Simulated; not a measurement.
# Au2Ga2Ce, PBE: a self-consistent calculation at fixed positions

Program: an electronic-structure code (development build), plane waves with its own PAW datasets. The cell is a known structure type with other elements put in, at an estimated volume. It was generated, and needn't be a real material.

## Input

Lengths are in Å, energies in eV and positions fractional. Keys for the starting density, mixing and convergence are left out.

```yaml
crystal:
  lattice:
    - [0.0, 4.464354, 0.0]
    - [4.464354, 0.0, 0.0]
    - [2.232177, 2.232177, -5.283748]
  atoms:
    - { symbol: Au, position: [0.75, 0.25, 0.5] }
    - { symbol: Au, position: [0.25, 0.75, 0.5] }
    - { symbol: Ga, position: [0.39, 0.39, 0.22] }
    - { symbol: Ga, position: [0.61, 0.61, 0.78] }
    - { symbol: Ce, position: [0.0, 0.0, 0.0] }
kpoints:
  mp_grid: { grid: [5, 5, 4], shift: [0.5, 0.5, 0.5] }
magnetization:
  spin_polarized: false
scf:
  occupations: { method: fermi_dirac }
  lower_state_search: "off"
hamiltonian:
  pseudopotentials: { kind: paw }
  xc: pbe
basis:
  ecutwfc: 420
```

## Result

- Free energy: -40443.1639 eV per cell, -8088.6328 eV per atom (its zero depends on the PAW datasets)
- Energy extrapolated to zero smearing: -40443.0203 eV per cell
- Valence electrons: 76
- k-points at the start of the run: 30
- Spin: not polarised

Electrons near each atom are the smooth valence density's integral over a sphere (radii in Å: Au 1.40, Ga 1.40, Ce 1.40). The spheres may overlap, only waves up to 11 Å⁻¹ are summed, and the values aren't ionic charges.

| Atom | Electrons |
|---|---|
| Au 1 | 17.90 |
| Au 2 | 17.90 |
| Ga 3 | 12.22 |
| Ga 4 | 12.22 |
| Ce 5 | 9.17 |

Long-wave Fourier components of the smooth valence density, as its integral over the cell times exp(-iG·r), in electrons:

| h k l | d, Å | Re | Im |
|---|---|---|---|
| 0 0 1 | 5.284 | -19.4 | 0.00 |
| 0 1 0 | 4.112 | -9.32 | 0.00 |
| 1 0 0 | 4.112 | -9.32 | 0.00 |
| 0 1 1 | 4.112 | -9.32 | 0.00 |
| 1 0 1 | 4.112 | -9.32 | 0.00 |
| 1 1 1 | 3.157 | -0.96 | 0.00 |
| 1 -1 0 | 3.157 | -0.96 | 0.00 |
| 0 1 2 | 2.765 | 12.2 | 0.00 |
| 0 1 -1 | 2.765 | 12.2 | 0.00 |
| 1 0 2 | 2.765 | 12.2 | 0.00 |
| 1 0 -1 | 2.765 | 12.2 | 0.00 |
| 1 1 0 | 2.710 | 28.2 | 0.00 |
| 1 1 2 | 2.710 | 28.2 | 0.00 |
| 1 -1 1 | 2.710 | 28.2 | 0.00 |

This state isn't known to be the ground state.
